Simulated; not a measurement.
# Zn6P4, r2SCAN: a self-consistent calculation at fixed positions

Program: an electronic-structure code (development build), plane waves with its own PAW datasets. The cell is a known structure type with other elements put in, at an estimated volume. It was generated, and needn't be a real material.

## Input

Lengths are in Å, energies in eV and positions fractional. Keys for the starting density, mixing and convergence are left out.

```yaml
crystal:
  lattice:
    - [5.533663, 0.0, 0.0]
    - [0.0, 5.533663, 0.0]
    - [0.0, 0.0, 5.533663]
  atoms:
    - { symbol: Zn, position: [0.0, 0.5, 0.5] }
    - { symbol: Zn, position: [0.0, 0.5, 0.0] }
    - { symbol: Zn, position: [0.5, 0.0, 0.5] }
    - { symbol: Zn, position: [0.0, 0.0, 0.5] }
    - { symbol: Zn, position: [0.5, 0.0, 0.0] }
    - { symbol: Zn, position: [0.5, 0.5, 0.0] }
    - { symbol: P, position: [0.25, 0.25, 0.25] }
    - { symbol: P, position: [0.25, 0.75, 0.75] }
    - { symbol: P, position: [0.75, 0.75, 0.25] }
    - { symbol: P, position: [0.75, 0.25, 0.75] }
kpoints:
  mp_grid: { grid: [3, 3, 3], shift: [0.5, 0.5, 0.5] }
magnetization:
  spin_polarized: false
scf:
  occupations: { method: fermi_dirac }
  lower_state_search: "off"
hamiltonian:
  pseudopotentials: { kind: paw }
  xc: r2scan
basis:
  ecutwfc: 500
```

## Result

- Free energy: -22991.2166 eV per cell, -2299.1217 eV per atom (its zero depends on the PAW datasets)
- Energy extrapolated to zero smearing: -22991.2053 eV per cell
- Valence electrons: 92
- k-points at the start of the run: 4
- Spin: not polarised

Electrons near each atom are the smooth valence density's integral over a sphere (radii in Å: Zn 1.40, P 1.39). The spheres may overlap, only waves up to 11 Å⁻¹ are summed, and the values aren't ionic charges.

| Atom | Electrons |
|---|---|
| Zn 1 | 11.48 |
| Zn 2 | 11.48 |
| Zn 3 | 11.48 |
| Zn 4 | 11.48 |
| Zn 5 | 11.48 |
| Zn 6 | 11.48 |
| P 7 | 4.79 |
| P 8 | 4.79 |
| P 9 | 4.79 |
| P 10 | 4.79 |

Long-wave Fourier components of the smooth valence density, as its integral over the cell times exp(-iG·r), in electrons:

| h k l | d, Å | Re | Im |
|---|---|---|---|
| 0 1 1 | 3.913 | -18.8 | 0.00 |
| 0 1 -1 | 3.913 | -18.8 | 0.00 |
| 1 0 1 | 3.913 | -18.8 | 0.00 |
| 1 0 -1 | 3.913 | -18.8 | 0.00 |
| 1 1 0 | 3.913 | -18.8 | 0.00 |
| 1 -1 0 | 3.913 | -18.8 | 0.00 |
| 1 1 1 | 3.195 | 0.00 | 8.33 |
| 1 1 -1 | 3.195 | 0.00 | -8.33 |
| 1 -1 1 | 3.195 | 0.00 | -8.33 |
| 1 -1 -1 | 3.195 | 0.00 | 8.33 |
| 0 0 2 | 2.767 | 42.3 | 0.00 |
| 0 2 0 | 2.767 | 42.3 | 0.00 |
| 2 0 0 | 2.767 | 42.3 | 0.00 |
| 1 1 2 | 2.259 | -14.0 | 0.00 |

This state isn't known to be the ground state.
